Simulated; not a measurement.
# Cs2Cl6Os, r2SCAN: a self-consistent calculation at fixed positions

Program: an electronic-structure code (development build), plane waves with its own PAW datasets. The cell is a known structure type with other elements put in, then strained and with its atoms displaced. It was generated, and needn't be a real material.

## Input

Lengths are in Å, energies in eV and positions fractional. Keys for the starting density, mixing and convergence are left out.

```yaml
crystal:
  lattice:
    - [-0.049108, 5.013515, 4.987997]
    - [4.963887, -0.023461, 4.96235]
    - [4.908449, 4.932431, 0.031977]
  atoms:
    - { symbol: Cs, position: [0.245391, 0.270385, 0.247554] }
    - { symbol: Cs, position: [0.766545, 0.741531, 0.747517] }
    - { symbol: Cl, position: [0.781677, 0.226359, 0.235029] }
    - { symbol: Cl, position: [0.224463, 0.774783, 0.234815] }
    - { symbol: Cl, position: [0.222571, 0.772317, 0.774648] }
    - { symbol: Cl, position: [0.765423, 0.220641, 0.77388] }
    - { symbol: Cl, position: [0.222171, 0.222338, 0.774644] }
    - { symbol: Cl, position: [0.756638, 0.768584, 0.235234] }
    - { symbol: Os, position: [0.006944, 0.989203, 0.00141] }
kpoints:
  mp_grid: { grid: [3, 3, 3], shift: [0.0, 0.0, 0.5] }
magnetization:
  spin_polarized: false
scf:
  occupations: { method: fermi_dirac, width: 0.0806 }
  lower_state_search: "off"
hamiltonian:
  pseudopotentials: { kind: paw }
  xc: r2scan
basis:
  ecutwfc: 500
```

## Result

- Free energy: -29283.0404 eV per cell, -3253.6712 eV per atom (its zero depends on the PAW datasets)
- Energy extrapolated to zero smearing: -29282.9208 eV per cell
- Valence electrons: 76
- k-points at the start of the run: 14
- Spin: not polarised

Electrons near each atom are the smooth valence density's integral over a sphere (radii in Å: Cs 1.40, Cl 1.28, Os 1.40). The spheres may overlap, only waves up to 11 Å⁻¹ are summed, and the values aren't ionic charges.

| Atom | Electrons |
|---|---|
| Cs 1 | 6.70 |
| Cs 2 | 6.70 |
| Cl 3 | 6.29 |
| Cl 4 | 6.34 |
| Cl 5 | 6.37 |
| Cl 6 | 6.29 |
| Cl 7 | 6.36 |
| Cl 8 | 6.28 |
| Os 9 | 15.18 |

Long-wave Fourier components of the smooth valence density, as the integral over the cell of the density times exp(-iG·r), in electrons:

| h k l | d, Å | Re | Im |
|---|---|---|---|
| 1 0 0 | 5.796 | 19.1 | -0.42 |
| 0 1 0 | 5.757 | 17.5 | 0.99 |
| 1 1 1 | 5.721 | 17.0 | 0.28 |
| 0 0 1 | 5.672 | 17.6 | -0.28 |
| 1 0 1 | 4.984 | 12.3 | -0.55 |
| 0 1 1 | 4.960 | 12.4 | 1.11 |
| 1 1 0 | 4.959 | 12.4 | 0.56 |
| 1 -1 0 | 3.553 | 10.4 | -0.85 |
| 2 1 1 | 3.536 | 10.1 | -3.03 |
| 1 2 1 | 3.509 | 10.0 | -0.08 |
| 1 0 -1 | 3.504 | 10.2 | -1.24 |
| 0 1 -1 | 3.495 | 10.1 | -0.16 |
| 1 1 2 | 3.479 | 9.84 | 0.65 |
| 2 0 1 | 3.029 | 7.96 | -0.97 |

This state isn't known to be the ground state.
